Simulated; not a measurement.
# PLiS4Zn, a composed functional: a self-consistent calculation at fixed positions

Program: an electronic-structure code (development build), plane waves with its own PAW datasets. The cell is strained, with displaced atoms. It was generated, and needn't be a real material.

## Input

Lengths are in Å, energies in eV and positions fractional. Keys for the starting density, mixing and convergence are left out.

```yaml
crystal:
  lattice:
    - [0.044804, 5.963461, -0.013609]
    - [5.756026, 0.044804, 0.034742]
    - [2.873429, 3.014703, -4.305302]
  atoms:
    - { symbol: P, position: [0.742339, 0.299566, 0.474934] }
    - { symbol: Li, position: [0.526437, 0.509166, 0.978133] }
    - { symbol: S, position: [0.388558, 0.967487, 0.752229] }
    - { symbol: S, position: [0.056046, 0.14042, 0.272464] }
    - { symbol: S, position: [0.903411, 0.370062, 0.723465] }
    - { symbol: S, position: [0.678696, 0.604246, 0.234488] }
    - { symbol: Zn, position: [0.997533, 0.955323, 0.999063] }
kpoints:
  mp_grid: { grid: [4, 4, 4], shift: [0.0, 0.5, 0.0] }
magnetization:
  spin_polarized: false
scf:
  occupations: { method: fermi_dirac, width: 0.1167 }
  lower_state_search: "off"
hamiltonian:
  pseudopotentials: { kind: paw }
  xc: { exchange: slater, correlation: pbe }
basis:
  ecutwfc: 420
```

## Result

- Free energy: -7536.4766 eV per cell, -1076.6395 eV per atom (its zero depends on the PAW datasets)
- Energy extrapolated to zero smearing: -7536.4765 eV per cell
- Valence electrons: 44
- k-points at the start of the run: 32
- Spin: not polarised

Electrons near each atom are the smooth valence density's integral over a sphere (radii in Å: P 1.39, Li 1.40, S 1.32, Zn 1.40). The spheres may overlap, only waves up to 11 Å⁻¹ are summed, and the values aren't ionic charges.

| Atom | Electrons |
|---|---|
| P 1 | 5.49 |
| Li 2 | 2.74 |
| S 3 | 5.59 |
| S 4 | 5.29 |
| S 5 | 5.19 |
| S 6 | 5.79 |
| Zn 7 | 11.96 |

Long-wave Fourier components of the smooth valence density, as the integral over the cell of the density times exp(-iG·r), in electrons:

| h k l | d, Å | Re | Im |
|---|---|---|---|
| 1 0 1 | 4.917 | 9.89 | -4.69 |
| 1 0 0 | 4.895 | 10.3 | 5.82 |
| 0 1 0 | 4.816 | 7.11 | -3.11 |
| 0 1 1 | 4.761 | 9.22 | 8.93 |
| 0 0 1 | 4.316 | 8.29 | -0.05 |
| 1 1 1 | 4.173 | 7.96 | 0.27 |
| 1 -1 0 | 4.110 | 8.44 | -4.52 |
| 1 1 0 | 3.008 | 9.70 | -7.96 |
| 1 -1 1 | 2.994 | 12.4 | -10.9 |
| 1 1 2 | 2.992 | 12.5 | 12.3 |
| 2 0 1 | 2.981 | 2.60 | 1.00 |
| 1 -1 -1 | 2.958 | 10.7 | 6.15 |
| 0 2 1 | 2.878 | 2.31 | 5.39 |
| 1 0 2 | 2.596 | 5.57 | 0.11 |

This state isn't known to be the ground state.
